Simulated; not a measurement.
# Cs4P6, PBE: a self-consistent calculation at fixed positions

Program: an electronic-structure code (development build), plane waves with its own PAW datasets. The cell is strained, with displaced atoms. It was generated, and needn't be a real material.

## Input

Lengths are in Å, energies in eV and positions fractional. Keys for the starting density, mixing and convergence are left out.

```yaml
crystal:
  lattice:
    - [-5.159356, 0.119607, 4.889396]
    - [5.139623, -0.041238, 4.868547]
    - [-0.130831, 7.616633, 4.941244]
  atoms:
    - { symbol: Cs, position: [0.758746, 0.265387, 0.489583] }
    - { symbol: Cs, position: [0.25522, 0.762504, 0.487845] }
    - { symbol: P, position: [0.125489, 0.131777, 0.135188] }
    - { symbol: P, position: [0.266816, 0.262939, 0.852033] }
    - { symbol: P, position: [0.866212, 0.88255, 0.840203] }
    - { symbol: P, position: [0.722891, 0.731432, 0.136901] }
    - { symbol: P, position: [0.852686, 0.863123, 0.286046] }
    - { symbol: P, position: [0.146514, 0.130103, 0.733132] }
    - { symbol: Cs, position: [0.722218, 0.289082, 0.003988] }
    - { symbol: Cs, position: [0.263138, 0.722197, 0.012483] }
kpoints:
  mp_grid: { grid: [3, 3, 3], shift: [0.5, 0.5, 0.5] }
magnetization:
  spin_polarized: false
scf:
  occupations: { method: fermi_dirac }
  lower_state_search: "off"
hamiltonian:
  pseudopotentials: { kind: paw }
  xc: pbe
basis:
  ecutwfc: 420
```

## Result

- Free energy: -27221.7164 eV per cell, -2722.1716 eV per atom (its zero depends on the PAW datasets)
- Energy extrapolated to zero smearing: -27221.7148 eV per cell
- Valence electrons: 66
- k-points at the start of the run: 14
- Spin: not polarised

Electrons near each atom are the smooth valence density's integral over a sphere (radii in Å: Cs 1.40, P 1.39). The spheres may overlap, only waves up to 11 Å⁻¹ are summed, and the values aren't ionic charges.

| Atom | Electrons |
|---|---|
| Cs 1 | 6.68 |
| Cs 2 | 6.68 |
| P 3 | 4.67 |
| P 4 | 4.83 |
| P 5 | 4.55 |
| P 6 | 4.49 |
| P 7 | 4.51 |
| P 8 | 4.78 |
| Cs 9 | 6.70 |
| Cs 10 | 6.70 |

Long-wave Fourier components of the smooth valence density, as its integral over the cell times exp(-iG·r), in electrons:

| h k l | d, Å | Re | Im |
|---|---|---|---|
| 0 0 1 | 7.574 | 9.27 | -1.18 |
| 1 0 1 | 6.509 | 7.58 | -0.07 |
| 0 1 0 | 6.430 | 7.51 | -0.02 |
| 0 1 1 | 6.381 | 7.52 | 0.32 |
| 1 0 0 | 6.344 | 7.77 | 0.04 |
| 1 -1 0 | 5.147 | -1.50 | -0.95 |
| 1 1 1 | 4.878 | -4.40 | -0.84 |
| 1 -1 1 | 4.321 | 7.42 | 1.62 |
| 1 -1 -1 | 4.196 | 6.11 | -1.68 |
| 1 0 2 | 4.180 | -5.97 | 0.35 |
| 1 1 2 | 4.132 | 12.5 | -1.44 |
| 0 1 -1 | 4.128 | -6.53 | -1.10 |
| 0 1 2 | 4.090 | -6.21 | 0.65 |
| 1 1 0 | 4.072 | 11.7 | -1.47 |

This state isn't known to be the ground state.
